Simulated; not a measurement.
# CdC2Cl2, PBEsol: a self-consistent calculation at fixed positions

Program: an electronic-structure code (development build), plane waves with its own PAW datasets. The cell is a known structure type with other elements put in, at an estimated volume. It was generated, and needn't be a real material.

## Input

Lengths are in Å, energies in eV and positions fractional. Keys for the starting density, mixing and convergence are left out.

```yaml
crystal:
  lattice:
    - [4.035962, 4.035962, 0.0]
    - [4.035962, -4.035962, 0.0]
    - [0.0, 0.0, -3.89907]
  atoms:
    - { symbol: Cd, position: [0.0, 0.0, 0.0] }
    - { symbol: C, position: [0.25, 0.75, 0.0] }
    - { symbol: C, position: [0.75, 0.25, 0.0] }
    - { symbol: Cl, position: [0.233, 0.233, 0.5] }
    - { symbol: Cl, position: [0.767, 0.767, 0.5] }
kpoints:
  mp_grid: { grid: [3, 3, 5], shift: [0.5, 0.5, 0.0] }
magnetization:
  spin_polarized: false
scf:
  occupations: { method: cold, width: 0.2152 }
  lower_state_search: "off"
hamiltonian:
  pseudopotentials: { kind: paw }
  xc: pbesol
basis:
  ecutwfc: 420
```

## Result

- Free energy: -10785.2942 eV per cell, -2157.0588 eV per atom (its zero depends on the PAW datasets)
- Energy extrapolated to zero smearing: -10785.2829 eV per cell
- Valence electrons: 42
- k-points at the start of the run: 12
- Spin: not polarised

Electrons near each atom are the smooth valence density's integral over a sphere (radii in Å: Cd 1.40, C 1.06, Cl 1.28). The spheres may overlap, only waves up to 11 Å⁻¹ are summed, and the values aren't ionic charges.

| Atom | Electrons |
|---|---|
| Cd 1 | 19.09 |
| C 2 | 3.05 |
| C 3 | 3.05 |
| Cl 4 | 6.03 |
| Cl 5 | 6.03 |

Long-wave Fourier components of the smooth valence density, as its integral over the cell times exp(-iG·r), in electrons:

| h k l | d, Å | Re | Im |
|---|---|---|---|
| 0 1 0 | 5.708 | 18.7 | 0.00 |
| 1 0 0 | 5.708 | 18.7 | 0.00 |
| 1 1 0 | 4.036 | 12.0 | 0.00 |
| 1 -1 0 | 4.036 | 19.8 | 0.00 |
| 0 0 1 | 3.899 | 11.6 | 0.00 |
| 0 1 1 | 3.220 | 13.1 | 0.00 |
| 0 1 -1 | 3.220 | 13.1 | 0.00 |
| 1 0 1 | 3.220 | 13.1 | 0.00 |
| 1 0 -1 | 3.220 | 13.1 | 0.00 |
| 0 2 0 | 2.854 | 2.89 | 0.00 |
| 2 0 0 | 2.854 | 2.89 | 0.00 |
| 1 1 1 | 2.804 | 22.9 | 0.00 |
| 1 1 -1 | 2.804 | 22.9 | 0.00 |
| 1 -1 1 | 2.804 | 2.82 | 0.00 |

This state isn't known to be the ground state.
